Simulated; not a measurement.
# K3Cl6Sc, PBE: a self-consistent calculation at fixed positions

Program: an electronic-structure code (development build), plane waves with its own PAW datasets. The cell is a known structure type with other elements put in, then strained and with its atoms displaced. It was generated, and needn't be a real material.

## Input

Lengths are in Å, energies in eV and positions fractional. Keys for the starting density, mixing and convergence are left out.

```yaml
crystal:
  lattice:
    - [-0.019766, 5.25539, 5.724824]
    - [5.09143, 0.105204, 5.599853]
    - [5.296735, 5.335724, -0.100101]
  atoms:
    - { symbol: K, position: [0.218153, 0.285303, 0.232421] }
    - { symbol: K, position: [0.675481, 0.807113, 0.73251] }
    - { symbol: K, position: [0.516439, 0.448893, 0.522849] }
    - { symbol: Cl, position: [0.251848, 0.757849, 0.755838] }
    - { symbol: Cl, position: [0.691757, 0.240964, 0.801236] }
    - { symbol: Cl, position: [0.75435, 0.272633, 0.226948] }
    - { symbol: Cl, position: [0.26634, 0.712737, 0.25985] }
    - { symbol: Cl, position: [0.782021, 0.725344, 0.240997] }
    - { symbol: Cl, position: [0.223123, 0.249195, 0.75734] }
    - { symbol: Sc, position: [0.008498, 0.973055, 0.004664] }
kpoints:
  mp_grid: { grid: [3, 3, 3], shift: [0.0, 0.5, 0.0] }
magnetization:
  spin_polarized: false
scf:
  occupations: { method: fermi_dirac }
  lower_state_search: "off"
hamiltonian:
  pseudopotentials: { kind: paw }
  xc: pbe
basis:
  ecutwfc: 420
```

## Result

- Free energy: -13244.3671 eV per cell, -1324.4367 eV per atom (its zero depends on the PAW datasets)
- Energy extrapolated to zero smearing: -13244.3671 eV per cell
- Valence electrons: 80
- k-points at the start of the run: 14
- Spin: not polarised

Electrons near each atom are the smooth valence density's integral over a sphere (radii in Å: K 1.40, Cl 1.28, Sc 1.40). The spheres may overlap, only waves up to 11 Å⁻¹ are summed, and the values aren't ionic charges.

| Atom | Electrons |
|---|---|
| K 1 | 7.77 |
| K 2 | 7.77 |
| K 3 | 8.11 |
| Cl 4 | 6.24 |
| Cl 5 | 6.26 |
| Cl 6 | 6.24 |
| Cl 7 | 6.21 |
| Cl 8 | 6.19 |
| Cl 9 | 6.20 |
| Sc 10 | 9.23 |

Long-wave Fourier components of the smooth valence density, as its integral over the cell times exp(-iG·r), in electrons:

| h k l | d, Å | Re | Im |
|---|---|---|---|
| 0 0 1 | 6.354 | 4.99 | 0.53 |
| 1 0 0 | 6.215 | -0.76 | -0.74 |
| 1 1 1 | 6.205 | 3.47 | 0.32 |
| 0 1 0 | 6.033 | 0.22 | -1.38 |
| 1 1 0 | 5.709 | 12.8 | 3.10 |
| 1 0 1 | 5.240 | 14.2 | -7.51 |
| 0 1 1 | 5.198 | 12.7 | 5.90 |
| 1 0 -1 | 3.925 | 15.1 | 6.52 |
| 2 1 1 | 3.871 | 15.2 | 2.42 |
| 0 1 -1 | 3.850 | 14.7 | -5.74 |
| 1 2 1 | 3.767 | 15.1 | 4.75 |
| 1 1 2 | 3.758 | 15.6 | 4.85 |
| 1 -1 0 | 3.627 | 12.7 | 1.26 |
| 1 1 -1 | 3.431 | 2.57 | -0.21 |

This state isn't known to be the ground state.
